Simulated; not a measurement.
# Tl3, PBEsol: a self-consistent calculation at fixed positions

Program: an electronic-structure code (development build), plane waves with its own PAW datasets. The cell is a crystal's, with a point defect. It was generated, and needn't be a real material.

## Input

Lengths are in Å, energies in eV and positions fractional. Keys for the starting density, mixing and convergence are left out.

```yaml
crystal:
  lattice:
    - [4.607144, -0.204525, -0.02408]
    - [-0.204525, 4.539076, 0.056818]
    - [-0.02408, 0.056818, 4.761285]
  atoms:
    - { symbol: Tl, position: [0.998391, 0.500091, 0.496376] }
    - { symbol: Tl, position: [0.485168, 0.998685, 0.482243] }
    - { symbol: Tl, position: [0.492301, 0.505932, 0.000562] }
kpoints:
  mp_grid: { grid: [4, 4, 4], shift: [0.0, 0.0, 0.0] }
magnetization:
  spin_polarized: false
scf:
  occupations: { method: gaussian, width: 0.0338 }
  lower_state_search: "off"
hamiltonian:
  pseudopotentials: { kind: paw }
  xc: pbesol
basis:
  ecutwfc: 420
```

## Result

- Free energy: -33886.3156 eV per cell, -11295.4385 eV per atom (its zero depends on the PAW datasets)
- Energy extrapolated to zero smearing: -33886.3139 eV per cell
- Valence electrons: 39
- k-points at the start of the run: 36
- Spin: not polarised

Electrons near each atom are the smooth valence density's integral over a sphere (radii in Å: Tl 1.40). The spheres may overlap, only waves up to 11 Å⁻¹ are summed, and the values aren't ionic charges.

| Atom | Electrons |
|---|---|
| Tl 1 | 11.26 |
| Tl 2 | 11.27 |
| Tl 3 | 11.24 |

Long-wave Fourier components of the smooth valence density, as its integral over the cell times exp(-iG·r), in electrons:

| h k l | d, Å | Re | Im |
|---|---|---|---|
| 0 0 1 | 4.760 | -9.72 | -1.35 |
| 1 0 0 | 4.593 | -9.55 | -1.26 |
| 0 1 0 | 4.525 | -9.52 | 0.44 |
| 1 -1 0 | 3.377 | -7.75 | -0.08 |
| 1 0 -1 | 3.320 | -7.58 | -0.44 |
| 0 1 1 | 3.319 | -7.53 | -0.43 |
| 1 0 1 | 3.291 | -7.66 | 0.95 |
| 0 1 -1 | 3.241 | -7.37 | 0.84 |
| 1 1 0 | 3.089 | -6.99 | -0.71 |
| 1 -1 -1 | 2.786 | 19.0 | 0.32 |
| 1 -1 1 | 2.724 | 18.3 | 1.91 |
| 1 1 1 | 2.603 | 17.3 | 1.46 |
| 1 1 -1 | 2.579 | 17.2 | -0.05 |
| 0 0 2 | 2.380 | 15.2 | 1.33 |

This state isn't known to be the ground state.
